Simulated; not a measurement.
# ReTi, a composed functional: a self-consistent calculation at fixed positions

Program: an electronic-structure code (development build), plane waves with its own PAW datasets. The cell matches entry 1539012 of the Crystallography Open Database, at 1.048 times its volume per atom.

## Input

Lengths are in Å, energies in eV and positions fractional. Keys for the starting density, mixing and convergence are left out.

```yaml
crystal:
  lattice:
    - [3.15326832, 0.0, 0.0]
    - [0.0, 3.15326832, 0.0]
    - [0.0, 0.0, 3.15326832]
  atoms:
    - { symbol: Re, position: [0.0, 0.0, 0.0], spin: 2.0 }
    - { symbol: Ti, position: [0.5, 0.5, 0.5], spin: 1.0 }
kpoints:
  mp_grid: { grid: [6, 6, 6], shift: [0, 0, 0] }
magnetization:
  spin_polarized: true
scf:
  occupations: { method: gaussian, width: 0.0181 }
hamiltonian:
  pseudopotentials: { kind: paw }
  xc:
    exchange: pbe
    correlation: pbe
    exx: { coeff: 0.341, omega: 0.143 }
basis:
  ecutwfc: 420
```

## Result

- Free energy: -13369.1543 eV per cell, -6684.5771 eV per atom (its zero depends on the PAW datasets)
- Energy extrapolated to zero smearing: -13369.1540 eV per cell
- Valence electrons: 27
- k-points at the start of the run: 20
- Spin: collinear
- Total spin moment of the cell: about 0.1 μB

Electrons near each atom are the smooth valence density's integral over a sphere (radii in Å: Re 1.40, Ti 1.40). The spheres may overlap, only waves up to 11 Å⁻¹ are summed, and the values aren't ionic charges. The spin moments are the program's own, from other spheres that don't overlap.

| Atom | Electrons | Spin moment, μB |
|---|---|---|
| Re 1 | 13.69 | -0.02 |
| Ti 2 | 11.14 | 0.06 |

Long-wave Fourier components of the smooth valence density, as its integral over the cell times exp(-iG·r), in electrons:

| h k l | d, Å | Re | Im |
|---|---|---|---|
| 0 0 1 | 3.153 | 1.13 | 0.00 |
| 0 1 0 | 3.153 | 1.13 | 0.00 |
| 1 0 0 | 3.153 | 1.13 | 0.00 |
| 0 1 1 | 2.230 | 10.8 | 0.00 |
| 0 1 -1 | 2.230 | 10.8 | 0.00 |
| 1 0 1 | 2.230 | 10.8 | 0.00 |
| 1 0 -1 | 2.230 | 10.8 | 0.00 |
| 1 1 0 | 2.230 | 10.8 | 0.00 |
| 1 -1 0 | 2.230 | 10.8 | 0.00 |
| 1 1 1 | 1.821 | -0.48 | 0.00 |
| 1 1 -1 | 1.821 | -0.48 | 0.00 |
| 1 -1 1 | 1.821 | -0.48 | 0.00 |
| 1 -1 -1 | 1.821 | -0.48 | 0.00 |
| 0 0 2 | 1.577 | 5.81 | 0.00 |

This state isn't known to be the ground state.
